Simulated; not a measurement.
# Si2YbW2, PBE0: a self-consistent calculation at fixed positions

Program: an electronic-structure code (development build), plane waves with its own PAW datasets. The cell is a known structure type with other elements put in, at an estimated volume. It was generated, and needn't be a real material.

## Input

Lengths are in Å, energies in eV and positions fractional. Keys for the starting density, mixing and convergence are left out.

```yaml
crystal:
  lattice:
    - [0.0, 4.112872, 0.0]
    - [4.112872, 0.0, 0.0]
    - [2.056436, 2.056436, -5.095526]
  atoms:
    - { symbol: Si, position: [0.375, 0.375, 0.25] }
    - { symbol: Si, position: [0.625, 0.625, 0.75] }
    - { symbol: Yb, position: [0.0, 0.0, 0.0] }
    - { symbol: W, position: [0.75, 0.25, 0.5] }
    - { symbol: W, position: [0.25, 0.75, 0.5] }
kpoints:
  mp_grid: { grid: [3, 3, 2], shift: [0, 0, 0] }
magnetization:
  spin_polarized: false
scf:
  occupations: { method: fermi_dirac }
hamiltonian:
  pseudopotentials: { kind: paw }
  xc: pbe0
basis:
  ecutwfc: 420
```

## Result

The hybrid ran on the mesh above. Its free energy and density were then corrected to a 5×5×4 mesh, by adding the change that a PBE run showed between the two meshes.

- Free energy: -35831.1699 eV per cell, -7166.2340 eV per atom (its zero depends on the PAW datasets)
- Valence electrons: 60
- k-points at the start of the run: 8
- Spin: not polarised

Electrons near each atom are the smooth valence density's integral over a sphere (radii in Å: Si 1.40, Yb 1.40, W 1.40). The spheres may overlap, only waves up to 11 Å⁻¹ are summed, and the values aren't ionic charges.

| Atom | Electrons |
|---|---|
| Si 1 | 4.13 |
| Si 2 | 4.13 |
| Yb 3 | 22.13 |
| W 4 | 12.74 |
| W 5 | 12.74 |

Long-wave Fourier components of the smooth valence density, as its integral over the cell times exp(-iG·r), in electrons:

| h k l | d, Å | Re | Im |
|---|---|---|---|
| 0 0 1 | 5.096 | -1.47 | 0.00 |
| 0 1 0 | 3.814 | 16.0 | 0.00 |
| 0 1 1 | 3.814 | 16.0 | 0.00 |
| 1 0 0 | 3.814 | 16.0 | 0.00 |
| 1 0 1 | 3.814 | 16.0 | 0.00 |
| 1 1 1 | 2.908 | 4.13 | 0.00 |
| 1 -1 0 | 2.908 | 4.09 | 0.00 |
| 0 1 2 | 2.619 | 16.2 | 0.00 |
| 0 1 -1 | 2.619 | 16.2 | 0.00 |
| 1 0 2 | 2.619 | 16.2 | 0.00 |
| 1 0 -1 | 2.619 | 16.2 | 0.00 |
| 0 0 2 | 2.548 | 25.2 | 0.00 |
| 1 1 0 | 2.526 | 26.3 | 0.00 |
| 1 1 2 | 2.526 | 26.3 | 0.00 |

This state isn't known to be the ground state.
